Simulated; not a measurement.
# HgF, r2SCAN: a self-consistent calculation at fixed positions

Program: an electronic-structure code (development build), plane waves with its own PAW datasets. The cell is a crystal's, with a point defect. It was generated, and needn't be a real material.

## Input

Lengths are in Å, energies in eV and positions fractional. Keys for the starting density, mixing and convergence are left out.

```yaml
crystal:
  lattice:
    - [0.059245, 2.765236, 2.751393]
    - [2.719213, 0.001998, 2.808639]
    - [2.739419, 2.842688, -0.018208]
  atoms:
    - { symbol: Hg, position: [0.995598, 0.055199, 0.932785] }
    - { symbol: F, position: [0.774155, 0.715297, 0.798358] }
kpoints:
  mp_grid: { grid: [6, 6, 6], shift: [0.5, 0.5, 0.0] }
magnetization:
  spin_polarized: false
scf:
  occupations: { method: fermi_dirac, width: 0.0272 }
  lower_state_search: "off"
hamiltonian:
  pseudopotentials: { kind: paw }
  xc: r2scan
basis:
  ecutwfc: 500
```

## Result

- Free energy: -14636.2532 eV per cell, -7318.1266 eV per atom (its zero depends on the PAW datasets)
- Energy extrapolated to zero smearing: -14636.2524 eV per cell
- Valence electrons: 27
- k-points at the start of the run: 108
- Spin: not polarised

Electrons near each atom are the smooth valence density's integral over a sphere (radii in Å: Hg 1.40, F 0.96). The spheres may overlap, only waves up to 11 Å⁻¹ are summed, and the values aren't ionic charges.

| Atom | Electrons |
|---|---|
| Hg 1 | 18.45 |
| F 2 | 6.69 |

Long-wave Fourier components of the smooth valence density, as its integral over the cell times exp(-iG·r), in electrons:

| h k l | d, Å | Re | Im |
|---|---|---|---|
| 0 0 1 | 3.233 | 13.8 | 10.8 |
| 1 1 1 | 3.208 | 11.8 | -4.13 |
| 0 1 0 | 3.202 | 11.2 | 1.06 |
| 1 0 0 | 3.116 | 13.7 | 5.85 |
| 1 0 1 | 2.801 | 5.91 | 7.42 |
| 1 1 0 | 2.788 | 5.93 | -4.02 |
| 0 1 1 | 2.699 | 6.26 | 1.30 |
| 0 1 -1 | 2.004 | 9.11 | -3.52 |
| 1 1 2 | 1.972 | 9.99 | 1.86 |
| 1 2 1 | 1.954 | 11.3 | -1.92 |
| 2 1 1 | 1.950 | 11.1 | -0.47 |
| 1 0 -1 | 1.925 | 10.5 | -2.27 |
| 1 -1 0 | 1.916 | 10.4 | 1.32 |
| 1 0 2 | 1.707 | 1.57 | 2.15 |

This state isn't known to be the ground state.
